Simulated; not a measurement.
# Ca2I2F10, r2SCAN: a self-consistent calculation at fixed positions

Program: an electronic-structure code (development build), plane waves with its own PAW datasets. The cell is a known structure type with other elements put in, at an estimated volume, with no exact symmetry. It was generated, and needn't be a real material.

## Input

Lengths are in Å, energies in eV and positions fractional. Keys for the starting density, mixing and convergence are left out.

```yaml
crystal:
  lattice:
    - [4.84107359, 3.50048707, 0.041097]
    - [4.81402121, -3.46317839, 0.0056223]
    - [3.41148015, -0.0240723, -7.24209976]
  atoms:
    - { symbol: Ca, position: [0.539773, 0.468497, 0.742831] }
    - { symbol: Ca, position: [0.458585, 0.538469, 0.246813] }
    - { symbol: I, position: [0.98879, 0.012635, 0.002093] }
    - { symbol: I, position: [0.995614, 0.005009, 0.495106] }
    - { symbol: F, position: [0.94272, 0.058352, 0.754804] }
    - { symbol: F, position: [0.056655, 0.943393, 0.254985] }
    - { symbol: F, position: [0.737412, 0.285143, 0.031601] }
    - { symbol: F, position: [0.713897, 0.261598, 0.466444] }
    - { symbol: F, position: [0.267074, 0.698608, 0.979711] }
    - { symbol: F, position: [0.286971, 0.737641, 0.522385] }
    - { symbol: F, position: [0.758964, 0.792017, 0.118753] }
    - { symbol: F, position: [0.2094, 0.249614, 0.386259] }
    - { symbol: F, position: [0.237133, 0.199032, 0.891508] }
    - { symbol: F, position: [0.807882, 0.759569, 0.610513] }
kpoints:
  mp_grid: { grid: [4, 4, 3], shift: [0.0, 0.5, 0.5] }
magnetization:
  spin_polarized: false
scf:
  occupations: { method: fermi_dirac, width: 0.0476 }
  lower_state_search: "off"
hamiltonian:
  pseudopotentials: { kind: paw }
  xc: r2scan
basis:
  ecutwfc: 500
```

## Result

- Free energy: -26788.4545 eV per cell, -1913.4610 eV per atom (its zero depends on the PAW datasets)
- Energy extrapolated to zero smearing: -26788.4182 eV per cell
- Valence electrons: 124
- k-points at the start of the run: 24
- Spin: not polarised

Electrons near each atom are the smooth valence density's integral over a sphere (radii in Å: Ca 1.40, I 1.40, F 0.96). The spheres may overlap, only waves up to 11 Å⁻¹ are summed, and the values aren't ionic charges.

| Atom | Electrons |
|---|---|
| Ca 1 | 8.26 |
| Ca 2 | 8.29 |
| I 3 | 15.92 |
| I 4 | 15.92 |
| F 5 | 6.82 |
| F 6 | 6.86 |
| F 7 | 6.84 |
| F 8 | 6.82 |
| F 9 | 6.75 |
| F 10 | 6.79 |
| F 11 | 6.77 |
| F 12 | 6.77 |
| F 13 | 6.79 |
| F 14 | 6.80 |

Long-wave Fourier components of the smooth valence density, as its integral over the cell times exp(-iG·r), in electrons:

| h k l | d, Å | Re | Im |
|---|---|---|---|
| 0 0 1 | 7.258 | -0.24 | -2.08 |
| 1 0 0 | 5.480 | 25.6 | 0.99 |
| 0 1 0 | 5.420 | 24.3 | -1.29 |
| 0 1 1 | 5.041 | 3.38 | -1.23 |
| 1 0 1 | 5.037 | -3.94 | 0.40 |
| 1 1 1 | 4.734 | 0.67 | -1.46 |
| 1 1 0 | 4.377 | 53.1 | 0.53 |
| 1 0 -1 | 3.918 | 2.67 | 0.33 |
| 0 1 -1 | 3.872 | -2.70 | -0.72 |
| 1 1 2 | 3.651 | 23.7 | 0.56 |
| 0 0 2 | 3.629 | 24.2 | 0.22 |
| 1 -1 0 | 3.482 | 42.7 | 3.02 |
| 0 1 2 | 3.479 | 42.8 | 0.31 |
| 1 0 2 | 3.461 | 42.4 | 1.15 |

This state isn't known to be the ground state.
